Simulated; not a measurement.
# Mg4Pt2Si2LuNaS2, PBE: a self-consistent calculation at fixed positions

Program: an electronic-structure code (development build), plane waves with its own PAW datasets. The cell is a stack of two films. It was generated, and needn't be a real material.

## Input

Lengths are in Å, energies in eV and positions fractional. Keys for the starting density, mixing and convergence are left out.

```yaml
crystal:
  lattice:
    - [4.035598, -0.109855, 0.050843]
    - [-0.223082, 8.388542, -0.175295]
    - [0.086204, -0.146358, 6.572556]
  atoms:
    - { symbol: Mg, position: [0.902585, 0.428068, 0.2907] }
    - { symbol: Mg, position: [0.447876, 0.923381, 0.463227] }
    - { symbol: Mg, position: [0.929459, 0.7935, 0.303823] }
    - { symbol: Mg, position: [0.449056, 0.279355, 0.489431] }
    - { symbol: Pt, position: [0.800189, 0.06649, 0.274823] }
    - { symbol: Pt, position: [0.406657, 0.579662, 0.469791] }
    - { symbol: Si, position: [0.409255, 0.110107, 0.125943] }
    - { symbol: Si, position: [0.386085, 0.590052, 0.090158] }
    - { symbol: Lu, position: [0.028083, 0.944231, 0.747662] }
    - { symbol: Na, position: [0.998418, 0.440545, 0.795706] }
    - { symbol: S, position: [0.529157, 0.156504, 0.768042] }
    - { symbol: S, position: [0.476317, 0.698884, 0.772255] }
kpoints:
  mp_grid: { grid: [5, 2, 3], shift: [0.5, 0.0, 0.0] }
magnetization:
  spin_polarized: false
scf:
  occupations: { method: fermi_dirac }
  lower_state_search: "off"
hamiltonian:
  pseudopotentials: { kind: paw }
  xc: pbe
basis:
  ecutwfc: 420
```

## Result

- Free energy: -52036.4027 eV per cell, -4336.3669 eV per atom (its zero depends on the PAW datasets)
- Energy extrapolated to zero smearing: -52036.3327 eV per cell
- Valence electrons: 130
- k-points at the start of the run: 16
- Spin: not polarised

Electrons near each atom are the smooth valence density's integral over a sphere (radii in Å: Mg 1.40, Pt 1.40, Si 1.40, Lu 1.40, Na 1.40, S 1.32). The spheres may overlap, only waves up to 11 Å⁻¹ are summed, and the values aren't ionic charges.

| Atom | Electrons |
|---|---|
| Mg 1 | 9.16 |
| Mg 2 | 9.83 |
| Mg 3 | 9.32 |
| Mg 4 | 9.49 |
| Pt 5 | 17.61 |
| Pt 6 | 17.30 |
| Si 7 | 4.39 |
| Si 8 | 3.29 |
| Lu 9 | 22.94 |
| Na 10 | 8.38 |
| S 11 | 5.54 |
| S 12 | 5.60 |

Long-wave Fourier components of the smooth valence density, as its integral over the cell times exp(-iG·r), in electrons:

| h k l | d, Å | Re | Im |
|---|---|---|---|
| 0 1 0 | 8.374 | 16.5 | 6.56 |
| 0 0 1 | 6.567 | -33.5 | -2.35 |
| 0 1 -1 | 5.276 | 9.15 | -10.7 |
| 0 1 1 | 5.065 | -2.28 | 2.38 |
| 0 2 0 | 4.187 | 29.5 | 6.47 |
| 1 0 0 | 4.030 | 7.68 | 2.68 |
| 1 -1 0 | 3.709 | 6.02 | 5.37 |
| 0 2 -1 | 3.600 | 10.9 | -7.92 |
| 1 1 0 | 3.559 | 21.5 | 14.6 |
| 1 0 1 | 3.472 | 37.6 | 14.1 |
| 0 2 1 | 3.465 | -15.8 | 4.66 |
| 1 0 -1 | 3.399 | 0.06 | -2.08 |
| 1 -1 1 | 3.287 | 9.22 | 8.78 |
| 0 0 2 | 3.283 | -27.5 | 22.7 |

This state isn't known to be the ground state.
